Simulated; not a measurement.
# Mo2Se2Ca2, r2SCAN with spin-orbit coupling: a self-consistent calculation at fixed positions

Program: an electronic-structure code (development build), plane waves with its own PAW datasets. The cell is a known structure type with other elements put in, then strained and with its atoms displaced. It was generated, and needn't be a real material.

## Input

Lengths are in Å, energies in eV and positions fractional. Keys for the starting density, mixing and convergence are left out.

```yaml
crystal:
  lattice:
    - [5.517402, 0.003779, 0.02422]
    - [0.003641, 5.25587, 0.015445]
    - [0.04085, 0.027036, 8.958347]
  atoms:
    - { symbol: Mo, position: [0.013245, 0.044974, 0.556368] }
    - { symbol: Mo, position: [0.501941, 0.534861, 0.425049] }
    - { symbol: Se, position: [0.987838, 0.034446, 0.007088] }
    - { symbol: Se, position: [0.456099, 0.492844, 0.970006] }
    - { symbol: Ca, position: [0.986849, 0.500107, 0.278782] }
    - { symbol: Ca, position: [0.530989, 0.98964, 0.764694] }
kpoints:
  mp_grid: { grid: [3, 4, 2], shift: [0.0, 0.5, 0.0] }
magnetization:
  noncollinear: true
  spin_orbit: true
scf:
  occupations: { method: fermi_dirac, width: 0.012 }
hamiltonian:
  pseudopotentials: { kind: paw_fr }
  xc: r2scan
basis:
  ecutwfc: 500
```

## Result

- Free energy: -24503.8470 eV per cell, -4083.9745 eV per atom (its zero depends on the PAW datasets)
- Energy extrapolated to zero smearing: -24503.8415 eV per cell
- Valence electrons: 80
- k-points at the start of the run: 12
- Spin: spinor wavefunctions, with every site's spin moment under 0.01 μB

Electrons near each atom are the smooth valence density's integral over a sphere (radii in Å: Mo 1.40, Se 1.40, Ca 1.40). The spheres may overlap, only waves up to 11 Å⁻¹ are summed, and the values aren't ionic charges.

| Atom | Electrons |
|---|---|
| Mo 1 | 12.06 |
| Mo 2 | 12.10 |
| Se 3 | 14.69 |
| Se 4 | 14.71 |
| Ca 5 | 8.32 |
| Ca 6 | 8.26 |

Long-wave Fourier components of the smooth valence density, as its integral over the cell times exp(-iG·r), in electrons:

| h k l | d, Å | Re | Im |
|---|---|---|---|
| 0 0 1 | 8.958 | 5.88 | 0.90 |
| 1 0 0 | 5.517 | 0.57 | -1.37 |
| 0 1 0 | 5.256 | -0.52 | -3.83 |
| 1 0 1 | 4.717 | -1.52 | -10.8 |
| 1 0 -1 | 4.679 | -2.07 | 7.03 |
| 0 1 1 | 4.545 | 3.13 | 16.6 |
| 0 1 -1 | 4.521 | 0.10 | -21.9 |
| 0 0 2 | 4.479 | 26.2 | 9.36 |
| 1 1 0 | 3.808 | 28.8 | -2.95 |
| 1 -1 0 | 3.803 | 29.2 | 11.3 |
| 1 1 1 | 3.518 | 6.24 | 7.49 |
| 1 -1 1 | 3.503 | 5.37 | 3.95 |
| 1 -1 -1 | 3.498 | 9.90 | 2.24 |
| 1 0 2 | 3.493 | 3.11 | -21.0 |

A later search on this cell and these settings reached a state 836 meV per atom lower, so the state above isn't the ground state.
